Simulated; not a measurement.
# Si4Zn4Ba2, a composed functional: a self-consistent calculation at fixed positions

Program: an electronic-structure code (development build), plane waves with its own PAW datasets. The cell is a known structure type with other elements put in, at an estimated volume, with no exact symmetry. It was generated, and needn't be a real material.

## Input

Lengths are in Å, energies in eV and positions fractional. Keys for the starting density, mixing and convergence are left out.

```yaml
crystal:
  lattice:
    - [4.39307596, -0.02109123, 0.01719394]
    - [-0.02109123, 4.36066997, 0.00649251]
    - [0.0415354, 0.01568445, 10.59876535]
  atoms:
    - { symbol: Si, position: [0.99527, 0.475753, 0.869513] }
    - { symbol: Si, position: [0.491166, 0.989742, 0.148992] }
    - { symbol: Zn, position: [0.018349, 0.541381, 0.618729] }
    - { symbol: Zn, position: [0.517938, 0.994032, 0.367846] }
    - { symbol: Ba, position: [0.96589, 0.503183, 0.253484] }
    - { symbol: Ba, position: [0.476278, 0.995295, 0.750147] }
    - { symbol: Si, position: [0.996594, 0.982065, 0.484499] }
    - { symbol: Si, position: [0.518181, 0.539723, 0.506323] }
    - { symbol: Zn, position: [0.003298, 0.987495, 0.994371] }
    - { symbol: Zn, position: [0.525666, 0.481359, 0.98581] }
kpoints:
  mp_grid: { grid: [4, 4, 2], shift: [0.0, 0.5, 0.5] }
magnetization:
  spin_polarized: false
scf:
  occupations: { method: fermi_dirac }
  lower_state_search: "off"
hamiltonian:
  pseudopotentials: { kind: paw }
  xc: { exchange: { rpbe: 0.43, rpw86: 0.57 }, correlation: lda }
basis:
  ecutwfc: 420
```

## Result

- Free energy: -28217.6659 eV per cell, -2821.7666 eV per atom (its zero depends on the PAW datasets)
- Energy extrapolated to zero smearing: -28217.6216 eV per cell
- Valence electrons: 84
- k-points at the start of the run: 16
- Spin: not polarised

Electrons near each atom are the smooth valence density's integral over a sphere (radii in Å: Si 1.40, Zn 1.40, Ba 1.40). The spheres may overlap, only waves up to 11 Å⁻¹ are summed, and the values aren't ionic charges.

| Atom | Electrons |
|---|---|
| Si 1 | 3.44 |
| Si 2 | 3.32 |
| Zn 3 | 11.52 |
| Zn 4 | 11.62 |
| Ba 5 | 7.48 |
| Ba 6 | 7.47 |
| Si 7 | 3.34 |
| Si 8 | 3.33 |
| Zn 9 | 11.31 |
| Zn 10 | 11.33 |

Long-wave Fourier components of the smooth valence density, as its integral over the cell times exp(-iG·r), in electrons:

| h k l | d, Å | Re | Im |
|---|---|---|---|
| 0 0 1 | 10.598 | 4.02 | 0.25 |
| 0 0 2 | 5.299 | 11.5 | 3.32 |
| 1 0 0 | 4.393 | 0.09 | 2.00 |
| 0 1 0 | 4.361 | 0.41 | 3.46 |
| 1 0 1 | 4.069 | 2.89 | 6.81 |
| 1 0 -1 | 4.047 | -3.60 | -4.62 |
| 0 1 1 | 4.037 | -0.73 | -10.3 |
| 0 1 -1 | 4.028 | 1.38 | 3.64 |
| 0 0 3 | 3.533 | 25.2 | 5.31 |
| 1 0 2 | 3.395 | -0.33 | -14.2 |
| 0 1 2 | 3.372 | 0.80 | 14.0 |
| 1 0 -2 | 3.369 | 4.58 | 16.2 |
| 0 1 -2 | 3.362 | -4.10 | -13.8 |
| 1 -1 0 | 3.110 | -7.25 | -4.24 |

This state isn't known to be the ground state.
